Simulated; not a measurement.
# RbRuZn2F6, PBE: a self-consistent calculation at fixed positions

Program: an electronic-structure code (development build), plane waves with its own PAW datasets. The cell is disordered. It was generated, and needn't be a real material.

## Input

Lengths are in Å, energies in eV and positions fractional. Keys for the starting density, mixing and convergence are left out.

```yaml
crystal:
  lattice:
    - [4.851544, 0.592992, 0.554448]
    - [-0.567208, 5.119361, -0.100246]
    - [0.937368, 0.450858, 6.660379]
  atoms:
    - { symbol: Rb, position: [0.656143, 0.049566, 0.76152] }
    - { symbol: Ru, position: [0.486669, 0.98478, 0.294188] }
    - { symbol: Zn, position: [0.232037, 0.565835, 0.5693] }
    - { symbol: Zn, position: [0.00052, 0.29062, 0.292496] }
    - { symbol: F, position: [0.998766, 0.935446, 0.104464] }
    - { symbol: F, position: [0.088915, 0.332012, 0.895841] }
    - { symbol: F, position: [0.833063, 0.619258, 0.12907] }
    - { symbol: F, position: [0.335389, 0.461135, 0.025382] }
    - { symbol: F, position: [0.081406, 0.718921, 0.89033] }
    - { symbol: F, position: [0.69929, 0.611136, 0.421069] }
kpoints:
  mp_grid: { grid: [4, 4, 3], shift: [0.0, 0.5, 0.5] }
magnetization:
  spin_polarized: false
scf:
  occupations: { method: fermi_dirac }
  lower_state_search: "off"
hamiltonian:
  pseudopotentials: { kind: paw }
  xc: pbe
basis:
  ecutwfc: 420
```

## Result

- Free energy: -20619.0683 eV per cell, -2061.9068 eV per atom (its zero depends on the PAW datasets)
- Energy extrapolated to zero smearing: -20618.8105 eV per cell
- Valence electrons: 91
- k-points at the start of the run: 24
- Spin: not polarised

Electrons near each atom are the smooth valence density's integral over a sphere (radii in Å: Rb 1.40, Ru 1.40, Zn 1.40, F 0.96). The spheres may overlap, only waves up to 11 Å⁻¹ are summed, and the values aren't ionic charges.

| Atom | Electrons |
|---|---|
| Rb 1 | 7.46 |
| Ru 2 | 14.46 |
| Zn 3 | 10.81 |
| Zn 4 | 10.93 |
| F 5 | 6.57 |
| F 6 | 6.57 |
| F 7 | 6.59 |
| F 8 | 6.55 |
| F 9 | 6.57 |
| F 10 | 6.62 |

Long-wave Fourier components of the smooth valence density, as its integral over the cell times exp(-iG·r), in electrons:

| h k l | d, Å | Re | Im |
|---|---|---|---|
| 0 0 1 | 6.512 | 5.04 | -17.0 |
| 0 1 0 | 5.149 | -7.10 | 3.57 |
| 1 0 0 | 4.754 | 10.2 | -6.34 |
| 1 0 1 | 4.417 | 21.5 | -0.60 |
| 0 1 1 | 4.101 | -0.24 | -8.16 |
| 0 1 -1 | 3.980 | 4.11 | 5.57 |
| 1 1 0 | 3.494 | -15.5 | 6.09 |
| 1 -1 0 | 3.492 | -9.14 | 14.2 |
| 1 0 -1 | 3.442 | 4.49 | -3.51 |
| 1 1 1 | 3.389 | -19.1 | 19.6 |
| 1 -1 1 | 3.317 | 4.73 | -9.38 |
| 0 0 2 | 3.256 | -2.87 | 7.01 |
| 1 0 2 | 3.080 | 1.53 | -12.6 |
| 1 -1 -1 | 2.883 | 12.6 | -3.69 |

This state isn't known to be the ground state.
